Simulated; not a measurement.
# Sn2ZnHg6, PBE: a self-consistent calculation at fixed positions

Program: an electronic-structure code (development build), plane waves with its own PAW datasets. The cell is a known structure type with other elements put in, then strained and with its atoms displaced. It was generated, and needn't be a real material.

## Input

Lengths are in Å, energies in eV and positions fractional. Keys for the starting density, mixing and convergence are left out.

```yaml
crystal:
  lattice:
    - [-0.113804, 5.656228, -0.067518]
    - [5.160323, -2.932877, 0.086121]
    - [1.228804, 0.08659, -9.318457]
  atoms:
    - { symbol: Sn, position: [0.140189, 0.287994, 0.744678] }
    - { symbol: Sn, position: [0.862304, 0.714204, 0.254966] }
    - { symbol: Zn, position: [0.977983, 0.992694, 0.99857] }
    - { symbol: Hg, position: [0.473925, 0.940541, 0.729755] }
    - { symbol: Hg, position: [0.549668, 0.052682, 0.267815] }
    - { symbol: Hg, position: [0.293866, 0.58678, 0.061558] }
    - { symbol: Hg, position: [0.698529, 0.411302, 0.933556] }
    - { symbol: Hg, position: [0.17239, 0.352372, 0.413876] }
    - { symbol: Hg, position: [0.826747, 0.657067, 0.590129] }
kpoints:
  mp_grid: { grid: [4, 4, 2], shift: [0.5, 0.5, 0.5] }
magnetization:
  spin_polarized: false
scf:
  occupations: { method: fermi_dirac }
  lower_state_search: "off"
hamiltonian:
  pseudopotentials: { kind: paw }
  xc: pbe
basis:
  ecutwfc: 420
```

## Result

- Free energy: -98246.9273 eV per cell, -10916.3253 eV per atom (its zero depends on the PAW datasets)
- Energy extrapolated to zero smearing: -98246.8553 eV per cell
- Valence electrons: 160
- k-points at the start of the run: 16
- Spin: not polarised

Electrons near each atom are the smooth valence density's integral over a sphere (radii in Å: Sn 1.40, Zn 1.40, Hg 1.40). The spheres may overlap, only waves up to 11 Å⁻¹ are summed, and the values aren't ionic charges.

| Atom | Electrons |
|---|---|
| Sn 1 | 12.06 |
| Sn 2 | 12.06 |
| Zn 3 | 11.07 |
| Hg 4 | 18.47 |
| Hg 5 | 18.47 |
| Hg 6 | 18.49 |
| Hg 7 | 18.49 |
| Hg 8 | 18.47 |
| Hg 9 | 18.47 |

Long-wave Fourier components of the smooth valence density, as its integral over the cell times exp(-iG·r), in electrons:

| h k l | d, Å | Re | Im |
|---|---|---|---|
| 0 0 1 | 9.329 | 8.71 | 1.01 |
| 0 1 0 | 5.063 | -11.2 | 1.58 |
| 1 -1 0 | 5.028 | -2.50 | 4.43 |
| 1 0 0 | 4.846 | -2.03 | 3.48 |
| 0 1 1 | 4.695 | -0.36 | -0.48 |
| 0 0 2 | 4.664 | -5.93 | -0.02 |
| 1 -1 -1 | 4.501 | -12.9 | -1.24 |
| 1 0 1 | 4.445 | -11.3 | 0.08 |
| 1 -1 1 | 4.355 | 0.20 | 1.19 |
| 0 1 -1 | 4.240 | -4.97 | 0.42 |
| 1 0 -1 | 4.169 | -4.68 | 1.75 |
| 0 1 2 | 3.659 | -4.02 | -1.27 |
| 1 0 2 | 3.500 | 24.3 | -1.98 |
| 1 -1 -2 | 3.489 | 26.9 | -0.27 |

This state isn't known to be the ground state.
